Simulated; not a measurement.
# Tb2Pb2Cd2Se6, PBE: a self-consistent calculation at fixed positions

Program: an electronic-structure code (development build), plane waves with its own PAW datasets. The cell is a known structure type with other elements put in, at an estimated volume. It was generated, and needn't be a real material.

## Input

Lengths are in Å, energies in eV and positions fractional. Keys for the starting density, mixing and convergence are left out.

```yaml
crystal:
  lattice:
    - [4.141266, 0.0, 0.0]
    - [2.070633, -7.693151, 0.0]
    - [0.0, 0.0, -10.796914]
  atoms:
    - { symbol: Tb, position: [0.0, 0.0, 0.0] }
    - { symbol: Tb, position: [0.0, 0.0, 0.5] }
    - { symbol: Pb, position: [0.74256, 0.51488, 0.75] }
    - { symbol: Pb, position: [0.25744, 0.48512, 0.25] }
    - { symbol: Cd, position: [0.45839, 0.08322, 0.75] }
    - { symbol: Cd, position: [0.54161, 0.91678, 0.25] }
    - { symbol: Se, position: [0.3793, 0.2414, 0.95402] }
    - { symbol: Se, position: [0.6207, 0.7586, 0.45402] }
    - { symbol: Se, position: [0.6207, 0.7586, 0.04598] }
    - { symbol: Se, position: [0.3793, 0.2414, 0.54598] }
    - { symbol: Se, position: [0.05984, 0.88032, 0.75] }
    - { symbol: Se, position: [0.94016, 0.11968, 0.25] }
kpoints:
  mp_grid: { grid: [5, 3, 2], shift: [0.0, 0.0, 0.0] }
magnetization:
  spin_polarized: false
scf:
  occupations: { method: fermi_dirac, width: 0.0657 }
  lower_state_search: "off"
hamiltonian:
  pseudopotentials: { kind: paw }
  xc: pbe
basis:
  ecutwfc: 420
```

## Result

- Free energy: -93022.6032 eV per cell, -7751.8836 eV per atom (its zero depends on the PAW datasets)
- Energy extrapolated to zero smearing: -93022.1048 eV per cell
- Valence electrons: 202
- k-points at the start of the run: 16
- Spin: not polarised

Electrons near each atom are the smooth valence density's integral over a sphere (radii in Å: Tb 1.40, Pb 1.40, Cd 1.40, Se 1.40). The spheres may overlap, only waves up to 11 Å⁻¹ are summed, and the values aren't ionic charges.

| Atom | Electrons |
|---|---|
| Tb 1 | 16.93 |
| Tb 2 | 16.93 |
| Pb 3 | 11.70 |
| Pb 4 | 11.70 |
| Cd 5 | 18.95 |
| Cd 6 | 18.95 |
| Se 7 | 15.07 |
| Se 8 | 15.07 |
| Se 9 | 15.07 |
| Se 10 | 15.07 |
| Se 11 | 15.14 |
| Se 12 | 15.14 |

Long-wave Fourier components of the smooth valence density, as its integral over the cell times exp(-iG·r), in electrons:

| h k l | d, Å | Re | Im |
|---|---|---|---|
| 0 1 0 | 7.693 | 67.2 | 0.00 |
| 0 1 1 | 6.265 | 12.5 | 0.00 |
| 0 1 -1 | 6.265 | -12.5 | 0.00 |
| 0 0 2 | 5.399 | -5.97 | 0.00 |
| 0 1 2 | 4.419 | 4.00 | 0.00 |
| 0 1 -2 | 4.419 | 4.00 | 0.00 |
| 1 0 0 | 3.999 | -16.5 | 0.00 |
| 1 1 0 | 3.999 | -16.5 | 0.00 |
| 0 2 0 | 3.847 | 12.7 | 0.00 |
| 1 0 1 | 3.750 | 8.92 | 0.00 |
| 1 0 -1 | 3.750 | -8.92 | 0.00 |
| 1 1 1 | 3.750 | -8.92 | 0.00 |
| 1 1 -1 | 3.750 | 8.92 | 0.00 |
| 0 2 1 | 3.623 | 6.34 | 0.00 |

This state isn't known to be the ground state.
